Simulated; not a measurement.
# BiRb2NaF6, LDA with spin-orbit coupling: a self-consistent calculation at fixed positions

Program: an electronic-structure code (development build), plane waves with its own PAW datasets. The cell is strained, with displaced atoms. It was generated, and needn't be a real material.

## Input

Lengths are in Å, energies in eV and positions fractional. Keys for the starting density, mixing and convergence are left out.

```yaml
crystal:
  lattice:
    - [-0.046056, 4.516783, 4.453299]
    - [4.414293, 0.025585, 4.381657]
    - [4.520749, 4.551598, -0.080871]
  atoms:
    - { symbol: Bi, position: [0.028521, 0.998862, 0.975271] }
    - { symbol: Rb, position: [0.272172, 0.251243, 0.217375] }
    - { symbol: Rb, position: [0.744975, 0.766386, 0.753506] }
    - { symbol: Na, position: [0.499555, 0.491719, 0.503707] }
    - { symbol: F, position: [0.706254, 0.272734, 0.260411] }
    - { symbol: F, position: [0.221223, 0.759507, 0.2451] }
    - { symbol: F, position: [0.252826, 0.73968, 0.749068] }
    - { symbol: F, position: [0.777655, 0.24095, 0.739794] }
    - { symbol: F, position: [0.249236, 0.242179, 0.734618] }
    - { symbol: F, position: [0.741981, 0.752012, 0.249502] }
kpoints:
  mp_grid: { grid: [4, 4, 4], shift: [0.0, 0.5, 0.0] }
magnetization:
  noncollinear: true
  spin_orbit: true
scf:
  occupations: { method: fermi_dirac }
hamiltonian:
  pseudopotentials: { kind: paw_fr }
  xc: lda
basis:
  ecutwfc: 420
```

## Result

- Free energy: -24705.9121 eV per cell, -2470.5912 eV per atom (its zero depends on the PAW datasets)
- Energy extrapolated to zero smearing: -24705.9121 eV per cell
- Valence electrons: 84
- k-points at the start of the run: 32
- Spin: spinor wavefunctions, with every site's spin moment under 0.01 μB

Electrons near each atom are the smooth valence density's integral over a sphere (radii in Å: Bi 1.40, Rb 1.40, Na 1.40, F 0.96). The spheres may overlap, only waves up to 11 Å⁻¹ are summed, and the values aren't ionic charges.

| Atom | Electrons |
|---|---|
| Bi 1 | 12.85 |
| Rb 2 | 7.42 |
| Rb 3 | 7.42 |
| Na 4 | 8.57 |
| F 5 | 6.64 |
| F 6 | 6.68 |
| F 7 | 6.67 |
| F 8 | 6.67 |
| F 9 | 6.70 |
| F 10 | 6.64 |

Long-wave Fourier components of the smooth valence density, as its integral over the cell times exp(-iG·r), in electrons:

| h k l | d, Å | Re | Im |
|---|---|---|---|
| 0 0 1 | 5.270 | 3.70 | 1.90 |
| 1 0 0 | 5.216 | 2.41 | -2.04 |
| 1 1 1 | 5.144 | 4.74 | -0.25 |
| 0 1 0 | 5.105 | 3.97 | -0.32 |
| 1 0 1 | 4.521 | 19.0 | 0.76 |
| 0 1 1 | 4.488 | 19.0 | 3.84 |
| 1 1 0 | 4.456 | 18.7 | 0.52 |
| 1 0 -1 | 3.217 | 12.3 | -5.88 |
| 1 1 2 | 3.207 | 12.5 | 2.06 |
| 0 1 -1 | 3.176 | 12.5 | -1.20 |
| 2 1 1 | 3.171 | 12.7 | -1.86 |
| 1 -1 0 | 3.164 | 13.2 | -3.63 |
| 1 2 1 | 3.110 | 12.4 | -1.12 |
| 0 1 2 | 2.743 | -2.01 | 1.52 |

This state isn't known to be the ground state.
